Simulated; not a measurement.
# Hg2W2O8, a composed functional: a self-consistent calculation at fixed positions

Program: an electronic-structure code (development build), plane waves with its own PAW datasets. The cell matches entry 2010794 of the Crystallography Open Database, at 1.043 times its volume per atom.

## Input

Lengths are in Å, energies in eV and positions fractional. Keys for the starting density, mixing and convergence are left out.

```yaml
crystal:
  lattice:
    - [0.0, 6.097408, 0.0]
    - [5.760517, -3.048704, 0.0]
    - [2.053303, 0.0, -4.800184]
  atoms:
    - { symbol: Hg, position: [0.5, 0.5, 0.0] }
    - { symbol: Hg, position: [0.0, 0.5, 0.5] }
    - { symbol: W, position: [0.1879, 0.0, 0.75] }
    - { symbol: W, position: [0.8121, 0.0, 0.25] }
    - { symbol: O, position: [0.1884, 0.1932, 0.9721] }
    - { symbol: O, position: [0.9952, 0.8068, 0.5279] }
    - { symbol: O, position: [0.8116, 0.8068, 0.0279] }
    - { symbol: O, position: [0.0048, 0.1932, 0.4721] }
    - { symbol: O, position: [0.4838, 0.232, 0.5255] }
    - { symbol: O, position: [0.2518, 0.768, 0.9745] }
    - { symbol: O, position: [0.5162, 0.768, 0.4745] }
    - { symbol: O, position: [0.7482, 0.232, 0.0255] }
kpoints:
  mp_grid: { grid: [4, 4, 4], shift: [0.0, 0.5, 0.0] }
magnetization:
  spin_polarized: false
scf:
  occupations: { method: gaussian, width: 0.0643 }
  lower_state_search: "off"
hamiltonian:
  pseudopotentials: { kind: paw }
  xc: { exchange: pbe, correlation: lyp }
basis:
  ecutwfc: 420
```

## Result

- Free energy: -52886.9866 eV per cell, -4407.2489 eV per atom (its zero depends on the PAW datasets)
- Energy extrapolated to zero smearing: -52886.9866 eV per cell
- Valence electrons: 116
- k-points at the start of the run: 22
- Spin: not polarised

Electrons near each atom are the smooth valence density's integral over a sphere (radii in Å: Hg 1.40, W 1.40, O 0.95). The spheres may overlap, only waves up to 11 Å⁻¹ are summed, and the values aren't ionic charges.

| Atom | Electrons |
|---|---|
| Hg 1 | 18.53 |
| Hg 2 | 18.53 |
| W 3 | 13.41 |
| W 4 | 13.41 |
| O 5 | 5.74 |
| O 6 | 5.74 |
| O 7 | 5.74 |
| O 8 | 5.74 |
| O 9 | 5.71 |
| O 10 | 5.71 |
| O 11 | 5.71 |
| O 12 | 5.71 |

Long-wave Fourier components of the smooth valence density, as its integral over the cell times exp(-iG·r), in electrons:

| h k l | d, Å | Re | Im |
|---|---|---|---|
| 0 1 0 | 5.296 | -1.84 | 0.00 |
| 1 0 0 | 5.284 | 12.2 | 0.00 |
| 1 -1 0 | 5.284 | 12.2 | 0.00 |
| 1 0 1 | 3.961 | -5.91 | 0.00 |
| 1 -1 -1 | 3.961 | 5.91 | 0.00 |
| 1 0 -1 | 3.250 | -40.3 | 0.00 |
| 1 -1 1 | 3.250 | 40.3 | 0.00 |
| 1 1 1 | 3.099 | 38.9 | 0.00 |
| 1 -2 -1 | 3.099 | -38.9 | 0.00 |
| 1 1 0 | 3.055 | 8.76 | 0.00 |
| 1 -2 0 | 3.055 | 8.76 | 0.00 |
| 2 -1 0 | 3.049 | -29.9 | 0.00 |
| 0 2 0 | 2.648 | 6.42 | 0.00 |
| 2 0 0 | 2.642 | 15.6 | 0.00 |

This state isn't known to be the ground state.
